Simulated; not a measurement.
# O6N2CuTe, r2SCAN +U: a self-consistent calculation at fixed positions

Program: an electronic-structure code (development build), plane waves with its own PAW datasets. The cell is a known structure type with other elements put in, then strained and with its atoms displaced. It was generated, and needn't be a real material.

## Input

Lengths are in Å, energies in eV and positions fractional. Keys for the starting density, mixing and convergence are left out.

```yaml
crystal:
  lattice:
    - [0.008552, 4.792928, 0.010962]
    - [4.763037, 0.008552, -0.009974]
    - [2.393569, 2.392195, -3.75804]
  atoms:
    - { symbol: O, position: [0.146043, 0.290475, 0.046839] }
    - { symbol: O, position: [0.295179, 0.792913, 0.971579] }
    - { symbol: O, position: [0.814662, 0.721896, 0.98706] }
    - { symbol: O, position: [0.737846, 0.202982, 0.965702] }
    - { symbol: O, position: [0.301921, 0.289527, 0.428225] }
    - { symbol: O, position: [0.712038, 0.71359, 0.590104] }
    - { symbol: "N", position: [0.75127, 0.247577, 0.507371] }
    - { symbol: "N", position: [0.222571, 0.74464, 0.526901] }
    - { symbol: Cu, position: [0.029658, 0.020758, 0.96921] }
    - { symbol: Te, position: [0.490666, 0.521271, 0.021893] }
kpoints:
  mp_grid: { grid: [5, 5, 5], shift: [0.5, 0.5, 0.0] }
magnetization:
  spin_polarized: true
scf:
  occupations: { method: cold, width: 0.0382 }
hamiltonian:
  pseudopotentials: { kind: paw }
  xc: r2scan
  hubbard:
    projectors: all-electron-ortho-atomic
    sites: [{ species: Cu, l: d, u: 1.97, j: 0.97 }]
basis:
  ecutwfc: 500
```

## Result

- Free energy: -17772.2421 eV per cell, -1777.2242 eV per atom (its zero depends on the PAW datasets)
- Energy extrapolated to zero smearing: -17772.2421 eV per cell
- Valence electrons: 81
- k-points at the start of the run: 63
- Spin: collinear
- Total spin moment of the cell: about 3.0 μB

Electrons near each atom are the smooth valence density's integral over a sphere (radii in Å: O 0.95, N 1.02, Cu 1.40, Te 1.40). The spheres may overlap, only waves up to 11 Å⁻¹ are summed, and the values aren't ionic charges. The spin moments are the program's own, from other spheres that don't overlap.

| Atom | Electrons | Spin moment, μB |
|---|---|---|
| O 1 | 5.82 | -0.18 |
| O 2 | 6.27 | 0.01 |
| O 3 | 6.01 | -0.09 |
| O 4 | 5.79 | -0.31 |
| O 5 | 6.23 | 0.02 |
| O 6 | 5.94 | -0.20 |
| N 7 | 4.06 | 1.65 |
| N 8 | 4.07 | 1.84 |
| Cu 9 | 21.76 | -0.15 |
| Te 10 | 18.97 | 0.00 |

Eigenvalues of the Hubbard occupation matrices (spin up; spin down):

- Cu 9 3d: 0.63 0.92 0.94 0.95 0.98; 0.61 0.97 0.99 0.99 0.99

Long-wave Fourier components of the smooth valence density, as its integral over the cell times exp(-iG·r), in electrons:

| h k l | d, Å | Re | Im |
|---|---|---|---|
| 1 0 0 | 4.050 | 5.53 | -2.72 |
| 1 0 1 | 4.033 | 3.65 | 1.11 |
| 0 1 1 | 4.031 | 0.95 | 5.59 |
| 0 1 0 | 4.016 | 2.85 | -0.30 |
| 0 0 1 | 3.759 | 29.4 | 3.68 |
| 1 1 1 | 3.385 | 26.4 | -3.97 |
| 1 -1 0 | 3.372 | 25.1 | 2.56 |
| 1 -1 -1 | 2.518 | 15.6 | 3.71 |
| 1 1 0 | 2.515 | 18.0 | -5.06 |
| 1 1 2 | 2.515 | 17.6 | 1.79 |
| 1 -1 1 | 2.502 | 17.5 | 2.29 |
| 2 0 1 | 2.396 | 20.7 | -3.75 |
| 0 2 1 | 2.381 | 19.9 | -4.94 |
| 1 0 -1 | 2.225 | 12.3 | -4.53 |

This state isn't known to be the ground state.
